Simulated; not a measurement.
# Nb2O6Sr2, r2SCAN: a self-consistent calculation at fixed positions

Program: an electronic-structure code (development build), plane waves with its own PAW datasets. The cell is a known structure type with other elements put in, at an estimated volume. It was generated, and needn't be a real material.

## Input

Lengths are in Å, energies in eV and positions fractional. Keys for the starting density, mixing and convergence are left out.

```yaml
crystal:
  lattice:
    - [0.0, 4.1990268, 4.1990268]
    - [4.1990268, 0.0, 4.1990268]
    - [4.1990268, 4.1990268, 0.0]
  atoms:
    - { symbol: Nb, position: [0.0, 0.0, 0.0], spin: 1.0 }
    - { symbol: Nb, position: [0.5, 0.5, 0.5], spin: -1.0 }
    - { symbol: O, position: [0.75, 0.25, 0.25] }
    - { symbol: O, position: [0.25, 0.75, 0.75] }
    - { symbol: O, position: [0.25, 0.75, 0.25] }
    - { symbol: O, position: [0.75, 0.25, 0.75] }
    - { symbol: O, position: [0.25, 0.25, 0.75] }
    - { symbol: O, position: [0.75, 0.75, 0.25] }
    - { symbol: Sr, position: [0.25, 0.25, 0.25] }
    - { symbol: Sr, position: [0.75, 0.75, 0.75] }
kpoints:
  mp_grid: { grid: [4, 4, 4], shift: [0.0, 0.0, 0.0] }
magnetization:
  spin_polarized: true
scf:
  occupations: { method: fermi_dirac, width: 0.0657 }
hamiltonian:
  pseudopotentials: { kind: paw }
  xc: r2scan
basis:
  ecutwfc: 500
```

## Result

- Free energy: -19663.3432 eV per cell, -1966.3343 eV per atom (its zero depends on the PAW datasets)
- Energy extrapolated to zero smearing: -19663.3252 eV per cell
- Valence electrons: 82
- k-points at the start of the run: 8
- Spin: collinear, with every site's spin moment under 0.01 μB

Electrons near each atom are the smooth valence density's integral over a sphere (radii in Å: Nb 1.40, O 0.95, Sr 1.40). The spheres may overlap, only waves up to 11 Å⁻¹ are summed, and the values aren't ionic charges.

| Atom | Electrons |
|---|---|
| Nb 1 | 11.48 |
| Nb 2 | 11.48 |
| O 3 | 5.70 |
| O 4 | 5.70 |
| O 5 | 5.70 |
| O 6 | 5.70 |
| O 7 | 5.70 |
| O 8 | 5.70 |
| Sr 9 | 7.92 |
| Sr 10 | 7.92 |

Long-wave Fourier components of the smooth valence density, as its integral over the cell times exp(-iG·r), in electrons:

| h k l | d, Å | Re | Im |
|---|---|---|---|
| 0 1 1 | 4.199 | 15.7 | 0.00 |
| 1 0 1 | 4.199 | 15.7 | 0.00 |
| 1 1 0 | 4.199 | 15.7 | 0.00 |
| 0 1 -1 | 2.969 | 13.2 | 0.00 |
| 1 0 -1 | 2.969 | 13.2 | 0.00 |
| 1 1 2 | 2.969 | 13.2 | 0.00 |
| 1 2 1 | 2.969 | 13.2 | 0.00 |
| 1 -1 0 | 2.969 | 13.2 | 0.00 |
| 2 1 1 | 2.969 | 13.2 | 0.00 |
| 0 0 2 | 2.424 | -19.5 | 0.00 |
| 0 2 0 | 2.424 | -19.5 | 0.00 |
| 2 0 0 | 2.424 | -19.5 | 0.00 |
| 2 2 2 | 2.424 | -19.5 | 0.00 |
| 0 2 2 | 2.099 | 32.7 | 0.00 |

This state isn't known to be the ground state.
